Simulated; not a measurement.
# O8S2Sr2K2, PBE: a self-consistent calculation at fixed positions

Program: an electronic-structure code (development build), plane waves with its own PAW datasets. The cell is a known structure type with other elements put in, then strained and with its atoms displaced. It was generated, and needn't be a real material.

## Input

Lengths are in Å, energies in eV and positions fractional. Keys for the starting density, mixing and convergence are left out.

```yaml
crystal:
  lattice:
    - [5.535563, 0.051617, -0.050741]
    - [-2.723079, 4.913066, 0.132139]
    - [-0.085199, 0.207006, 9.308963]
  atoms:
    - { symbol: O, position: [0.612095, 0.93133, 0.954693] }
    - { symbol: O, position: [0.653923, 0.61219, 0.432028] }
    - { symbol: O, position: [0.046808, 0.666726, 0.944812] }
    - { symbol: O, position: [0.402081, 0.050752, 0.450403] }
    - { symbol: O, position: [0.363382, 0.41437, 0.972127] }
    - { symbol: O, position: [0.936226, 0.348578, 0.451893] }
    - { symbol: S, position: [0.34091, 0.663215, 0.888416] }
    - { symbol: S, position: [0.646092, 0.318332, 0.411193] }
    - { symbol: Sr, position: [0.334205, 0.651809, 0.519434] }
    - { symbol: Sr, position: [0.664441, 0.321788, 0.025961] }
    - { symbol: K, position: [0.010127, 0.022369, 0.179864] }
    - { symbol: K, position: [0.018882, 0.0032, 0.699803] }
    - { symbol: O, position: [0.319634, 0.672213, 0.729438] }
    - { symbol: O, position: [0.661092, 0.319488, 0.243165] }
kpoints:
  mp_grid: { grid: [4, 4, 2], shift: [0.5, 0.5, 0.5] }
magnetization:
  spin_polarized: false
scf:
  occupations: { method: fermi_dirac }
  lower_state_search: "off"
hamiltonian:
  pseudopotentials: { kind: paw }
  xc: pbe
basis:
  ecutwfc: 420
```

## Result

- Free energy: -16505.2367 eV per cell, -1178.9455 eV per atom (its zero depends on the PAW datasets)
- Energy extrapolated to zero smearing: -16505.1493 eV per cell
- Valence electrons: 98
- k-points at the start of the run: 16
- Spin: not polarised

Electrons near each atom are the smooth valence density's integral over a sphere (radii in Å: O 0.95, S 1.32, Sr 1.40, K 1.40). The spheres may overlap, only waves up to 11 Å⁻¹ are summed, and the values aren't ionic charges.

| Atom | Electrons |
|---|---|
| O 1 | 5.74 |
| O 2 | 5.79 |
| O 3 | 5.70 |
| O 4 | 5.94 |
| O 5 | 5.84 |
| O 6 | 5.86 |
| S 7 | 7.92 |
| S 8 | 8.60 |
| Sr 9 | 8.77 |
| Sr 10 | 8.72 |
| K 11 | 7.81 |
| K 12 | 7.81 |
| O 13 | 6.02 |
| O 14 | 5.92 |

Long-wave Fourier components of the smooth valence density, as its integral over the cell times exp(-iG·r), in electrons:

| h k l | d, Å | Re | Im |
|---|---|---|---|
| 0 0 1 | 9.301 | 0.39 | -0.76 |
| 0 1 0 | 4.935 | -6.88 | -0.46 |
| 1 0 0 | 4.867 | -8.38 | -0.32 |
| 1 -1 0 | 4.788 | -6.74 | 0.13 |
| 0 0 2 | 4.651 | 21.6 | 11.0 |
| 0 1 1 | 4.441 | -16.4 | -0.43 |
| 1 -1 -1 | 4.324 | 16.5 | -0.27 |
| 1 0 1 | 4.321 | 17.4 | 4.21 |
| 1 0 -1 | 4.303 | -15.4 | 0.16 |
| 0 1 -1 | 4.282 | 18.7 | -1.24 |
| 1 -1 1 | 4.193 | -12.0 | -1.76 |
| 0 1 2 | 3.461 | -15.9 | -10.1 |
| 1 -1 -2 | 3.401 | -12.2 | 10.6 |
| 1 0 2 | 3.371 | -16.2 | -8.64 |

This state isn't known to be the ground state.
